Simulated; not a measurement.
# IrCl2O, a composed functional: a self-consistent calculation at fixed positions

Program: an electronic-structure code (development build), plane waves with its own PAW datasets. The system is an isolated atom, molecule or cluster in a periodic box.

## Input

Lengths are in Å, energies in eV and positions fractional. Keys for the starting density, mixing and convergence are left out.

```yaml
crystal:
  lattice:
    - [12.602951, 0.0, 0.0]
    - [0.0, 11.668669, 0.0]
    - [0.0, 0.0, 11.979142]
  atoms:
    - { symbol: Ir, position: [0.539534857, 0.463224314, 0.516170323], spin: 1 }
    - { symbol: Cl, position: [0.637647861, 0.608635217, 0.618778542] }
    - { symbol: Cl, position: [0.362352139, 0.393397785, 0.590563359] }
    - { symbol: O, position: [0.586072372, 0.391364783, 0.381221458] }
kpoints:
  mp_grid: { grid: [1, 1, 1], shift: [0.0, 0.0, 0.0] }
magnetization:
  spin_polarized: true
scf:
  occupations: { method: fermi_dirac, width: 0.0698 }
hamiltonian:
  pseudopotentials: { kind: paw }
  xc: { exchange: { rpbe: 0.14, b88: 0.86 }, correlation: lyp }
total_charge: 1
basis:
  ecutwfc: 420
```

## Result

- Free energy: -14685.0105 eV per cell, -3671.2526 eV per atom (its zero depends on the PAW datasets)
- Energy extrapolated to zero smearing: -14684.9865 eV per cell
- Valence electrons: 36
- k-points at the start of the run: 1
- Spin: collinear
- Total spin moment of the cell: about 1.9 μB

Electrons near each atom are the smooth valence density's integral over a sphere (radii in Å: Ir 1.40, Cl 1.28, O 0.95). The spheres may overlap, only waves up to 11 Å⁻¹ are summed, and the values aren't ionic charges. The spin moments are the program's own, from other spheres that don't overlap.

| Atom | Electrons | Spin moment, μB |
|---|---|---|
| Ir 1 | 15.38 | 0.64 |
| Cl 2 | 5.91 | 0.13 |
| Cl 3 | 5.86 | 0.16 |
| O 4 | 5.28 | 0.43 |

Long-wave Fourier components of the smooth valence density, as its integral over the cell times exp(-iG·r), in electrons:

| h k l | d, Å | Re | Im |
|---|---|---|---|
| 1 0 0 | 12.603 | -29.0 | 6.92 |
| 0 0 1 | 11.979 | -30.3 | 5.52 |
| 0 1 0 | 11.669 | -30.0 | -7.25 |
| 1 0 1 | 8.683 | 25.8 | -8.54 |
| 1 0 -1 | 8.683 | 23.9 | -2.28 |
| 1 1 0 | 8.562 | 21.5 | 0.55 |
| 1 -1 0 | 8.562 | 27.7 | -12.4 |
| 0 1 1 | 8.359 | 23.0 | 2.09 |
| 0 1 -1 | 8.359 | 28.3 | 10.9 |
| 1 1 1 | 6.966 | -17.7 | -2.92 |
| 1 1 -1 | 6.966 | -20.5 | 0.98 |
| 1 -1 1 | 6.966 | -26.4 | 17.6 |
| 1 -1 -1 | 6.966 | -20.9 | 3.36 |
| 2 0 0 | 6.301 | 13.6 | -11.7 |

This state isn't known to be the ground state.
